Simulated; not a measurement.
# Rb2O10In2C2, a composed functional: a self-consistent calculation at fixed positions

Program: an electronic-structure code (development build), plane waves with its own PAW datasets. The cell is a known structure type with other elements put in, at an estimated volume. It was generated, and needn't be a real material.

## Input

Lengths are in Å, energies in eV and positions fractional. Keys for the starting density, mixing and convergence are left out.

```yaml
crystal:
  lattice:
    - [2.510925, 4.34905, 0.0]
    - [-2.510925, 4.34905, 0.0]
    - [0.0, 0.0, 10.259484]
  atoms:
    - { symbol: Rb, position: [0.0, 0.0, 0.0] }
    - { symbol: Rb, position: [0.0, 0.0, 0.5] }
    - { symbol: O, position: [0.3333, 0.3334, 0.435] }
    - { symbol: O, position: [0.6666, 0.6667, 0.935] }
    - { symbol: O, position: [0.3333, 0.3334, 0.065] }
    - { symbol: O, position: [0.6667, 0.6667, 0.565] }
    - { symbol: In, position: [0.3333, 0.3334, 0.25] }
    - { symbol: In, position: [0.6666, 0.6667, 0.75] }
    - { symbol: O, position: [0.811, 0.811, 0.25] }
    - { symbol: O, position: [0.189, 0.622, 0.75] }
    - { symbol: O, position: [0.378, 0.811, 0.25] }
    - { symbol: O, position: [0.189, 0.189, 0.75] }
    - { symbol: O, position: [0.811, 0.378, 0.25] }
    - { symbol: O, position: [0.622, 0.189, 0.75] }
    - { symbol: C, position: [0.6667, 0.6666, 0.25] }
    - { symbol: C, position: [0.3334, 0.3333, 0.75] }
kpoints:
  mp_grid: { grid: [4, 4, 2], shift: [0.0, 0.0, 0.0] }
magnetization:
  spin_polarized: false
scf:
  occupations: { method: fermi_dirac, width: 0.0448 }
  lower_state_search: "off"
hamiltonian:
  pseudopotentials: { kind: paw }
  xc: { exchange: r2scan, correlation: pbesol }
basis:
  ecutwfc: 500
```

## Result

- Free energy: -24004.8284 eV per cell, -1500.3018 eV per atom (its zero depends on the PAW datasets)
- Energy extrapolated to zero smearing: -24004.7386 eV per cell
- Valence electrons: 112
- k-points at the start of the run: 20
- Spin: not polarised

Electrons near each atom are the smooth valence density's integral over a sphere (radii in Å: Rb 1.40, O 0.95, In 1.40, C 1.06). The spheres may overlap, only waves up to 11 Å⁻¹ are summed, and the values aren't ionic charges.

| Atom | Electrons |
|---|---|
| Rb 1 | 7.48 |
| Rb 2 | 7.48 |
| O 3 | 5.50 |
| O 4 | 5.50 |
| O 5 | 5.50 |
| O 6 | 5.50 |
| In 7 | 11.83 |
| In 8 | 11.83 |
| O 9 | 6.01 |
| O 10 | 6.01 |
| O 11 | 6.01 |
| O 12 | 6.01 |
| O 13 | 6.01 |
| O 14 | 6.01 |
| C 15 | 6.36 |
| C 16 | 6.36 |

Long-wave Fourier components of the smooth valence density, as its integral over the cell times exp(-iG·r), in electrons:

| h k l | d, Å | Re | Im |
|---|---|---|---|
| 0 0 2 | 5.130 | -31.0 | 0.00 |
| 1 1 0 | 4.349 | -10.5 | 0.00 |
| 0 1 0 | 4.349 | -10.5 | 0.01 |
| 1 0 0 | 4.349 | -10.5 | 0.00 |
| 1 1 1 | 4.004 | 6.47 | 0.00 |
| 1 1 -1 | 4.004 | -6.47 | 0.00 |
| 0 1 1 | 4.004 | -6.47 | 0.01 |
| 0 1 -1 | 4.004 | 6.47 | -0.01 |
| 1 0 1 | 4.004 | -6.47 | -0.01 |
| 1 0 -1 | 4.004 | 6.46 | 0.01 |
| 1 1 2 | 3.317 | 12.9 | 0.00 |
| 1 1 -2 | 3.317 | 12.9 | 0.00 |
| 0 1 2 | 3.317 | 12.9 | 0.00 |
| 0 1 -2 | 3.317 | 12.9 | 0.00 |

This state isn't known to be the ground state.
